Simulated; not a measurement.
# Cu6S6, a composed functional: a self-consistent calculation at fixed positions

Program: an electronic-structure code (development build), plane waves with its own PAW datasets. The cell matches entry 9000523 of the Crystallography Open Database, at 1.019 times its volume per atom.

## Input

Lengths are in Å, energies in eV and positions fractional. Keys for the starting density, mixing and convergence are left out.

```yaml
crystal:
  lattice:
    - [3.81802937, 0.0, 0.0]
    - [-1.90901468, 3.30651327, 0.0]
    - [0.0, 0.0, 16.44536293]
  atoms:
    - { symbol: Cu, position: [0.66667, 0.33333, 0.25], spin: 1.0 }
    - { symbol: Cu, position: [0.33334, 0.66667, 0.75], spin: 1.0 }
    - { symbol: Cu, position: [0.33333, 0.66667, 0.10733], spin: 1.0 }
    - { symbol: Cu, position: [0.66666, 0.33333, 0.60733], spin: 1.0 }
    - { symbol: Cu, position: [0.33333, 0.66667, 0.39267], spin: 1.0 }
    - { symbol: Cu, position: [0.66667, 0.33334, 0.89267], spin: 1.0 }
    - { symbol: S, position: [0.33333, 0.66667, 0.25] }
    - { symbol: S, position: [0.66666, 0.33333, 0.75] }
    - { symbol: S, position: [0.0, 0.0, 0.06337] }
    - { symbol: S, position: [0.0, 0.0, 0.56337] }
    - { symbol: S, position: [0.0, 0.0, 0.43663] }
    - { symbol: S, position: [0.0, 0.0, 0.93663] }
kpoints:
  mp_grid: { grid: [5, 5, 2], shift: [0.0, 0.0, 0.0] }
magnetization:
  spin_polarized: true
scf:
  occupations: { method: fermi_dirac }
hamiltonian:
  pseudopotentials: { kind: paw }
  xc:
    exchange: { pbe: { weight: 1.0, kappa: 0.904, mu: 0.2185 } }
    correlation: { pbe: 1.0 }
basis:
  ecutwfc: 420
```

## Result

- Free energy: -45173.2606 eV per cell, -3764.4384 eV per atom (its zero depends on the PAW datasets)
- Energy extrapolated to zero smearing: -45173.1992 eV per cell
- Valence electrons: 150
- k-points at the start of the run: 10
- Spin: collinear, with every site's spin moment under 0.01 μB

Electrons near each atom are the smooth valence density's integral over a sphere (radii in Å: Cu 1.40, S 1.32). The spheres may overlap, only waves up to 11 Å⁻¹ are summed, and the values aren't ionic charges.

| Atom | Electrons |
|---|---|
| Cu 1 | 18.84 |
| Cu 2 | 18.84 |
| Cu 3 | 18.70 |
| Cu 4 | 18.70 |
| Cu 5 | 18.70 |
| Cu 6 | 18.70 |
| S 7 | 5.61 |
| S 8 | 5.61 |
| S 9 | 5.50 |
| S 10 | 5.50 |
| S 11 | 5.50 |
| S 12 | 5.50 |

Long-wave Fourier components of the smooth valence density, as its integral over the cell times exp(-iG·r), in electrons:

| h k l | d, Å | Re | Im |
|---|---|---|---|
| 0 0 2 | 8.223 | -16.2 | 0.00 |
| 0 0 4 | 4.111 | -18.9 | 0.00 |
| 0 1 0 | 3.307 | -36.7 | 0.00 |
| 1 0 0 | 3.307 | -36.7 | 0.00 |
| 1 -1 0 | 3.307 | -36.7 | 0.00 |
| 0 1 1 | 3.242 | 11.6 | 0.00 |
| 0 1 -1 | 3.242 | -11.6 | 0.00 |
| 1 0 1 | 3.242 | -11.6 | 0.00 |
| 1 0 -1 | 3.242 | 11.6 | 0.00 |
| 1 -1 1 | 3.242 | 11.6 | 0.00 |
| 1 -1 -1 | 3.242 | -11.6 | 0.00 |
| 0 1 2 | 3.068 | 18.3 | 0.00 |
| 0 1 -2 | 3.068 | 18.3 | 0.00 |
| 1 0 2 | 3.068 | 18.3 | 0.00 |

This state isn't known to be the ground state.
